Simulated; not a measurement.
# LiBr, PBE: a self-consistent calculation at fixed positions

Program: an electronic-structure code (development build), plane waves with its own PAW datasets. The cell is a known structure type with other elements put in, at an estimated volume. It was generated, and needn't be a real material.

## Input

Lengths are in Å, energies in eV and positions fractional. Keys for the starting density, mixing and convergence are left out.

```yaml
crystal:
  lattice:
    - [0.0, 2.716516, 2.716516]
    - [2.716516, 0.0, 2.716516]
    - [2.716516, 2.716516, 0.0]
  atoms:
    - { symbol: Li, position: [0.0, 0.0, 0.0] }
    - { symbol: Br, position: [0.5, 0.5, 0.5] }
kpoints:
  mp_grid: { grid: [6, 6, 6], shift: [0.0, 0.0, 0.0] }
magnetization:
  spin_polarized: false
scf:
  occupations: { method: methfessel_paxton, width: 0.1378 }
  lower_state_search: "off"
hamiltonian:
  pseudopotentials: { kind: paw }
  xc: pbe
basis:
  ecutwfc: 420
```

## Result

- Free energy: -2990.9527 eV per cell, -1495.4764 eV per atom (its zero depends on the PAW datasets)
- Energy extrapolated to zero smearing: -2990.9527 eV per cell
- Valence electrons: 10
- k-points at the start of the run: 16
- Spin: not polarised

Electrons near each atom are the smooth valence density's integral over a sphere (radii in Å: Li 1.40, Br 1.40). The spheres may overlap, only waves up to 11 Å⁻¹ are summed, and the values aren't ionic charges.

| Atom | Electrons |
|---|---|
| Li 1 | 2.58 |
| Br 2 | 6.16 |

Long-wave Fourier components of the smooth valence density, as its integral over the cell times exp(-iG·r), in electrons:

| h k l | d, Å | Re | Im |
|---|---|---|---|
| 0 0 1 | 3.137 | -1.28 | 0.00 |
| 0 1 0 | 3.137 | -1.28 | 0.00 |
| 1 0 0 | 3.137 | -1.28 | 0.00 |
| 1 1 1 | 3.137 | -1.28 | 0.00 |
| 0 1 1 | 2.716 | 4.06 | 0.00 |
| 1 0 1 | 2.716 | 4.06 | 0.00 |
| 1 1 0 | 2.716 | 4.06 | 0.00 |
| 0 1 -1 | 1.921 | 2.04 | 0.00 |
| 1 0 -1 | 1.921 | 2.04 | 0.00 |
| 1 1 2 | 1.921 | 2.04 | 0.00 |
| 1 -1 0 | 1.921 | 2.04 | 0.00 |
| 1 2 1 | 1.921 | 2.04 | 0.00 |
| 2 1 1 | 1.921 | 2.04 | 0.00 |
| 0 1 2 | 1.638 | 1.28 | 0.00 |

This state isn't known to be the ground state.
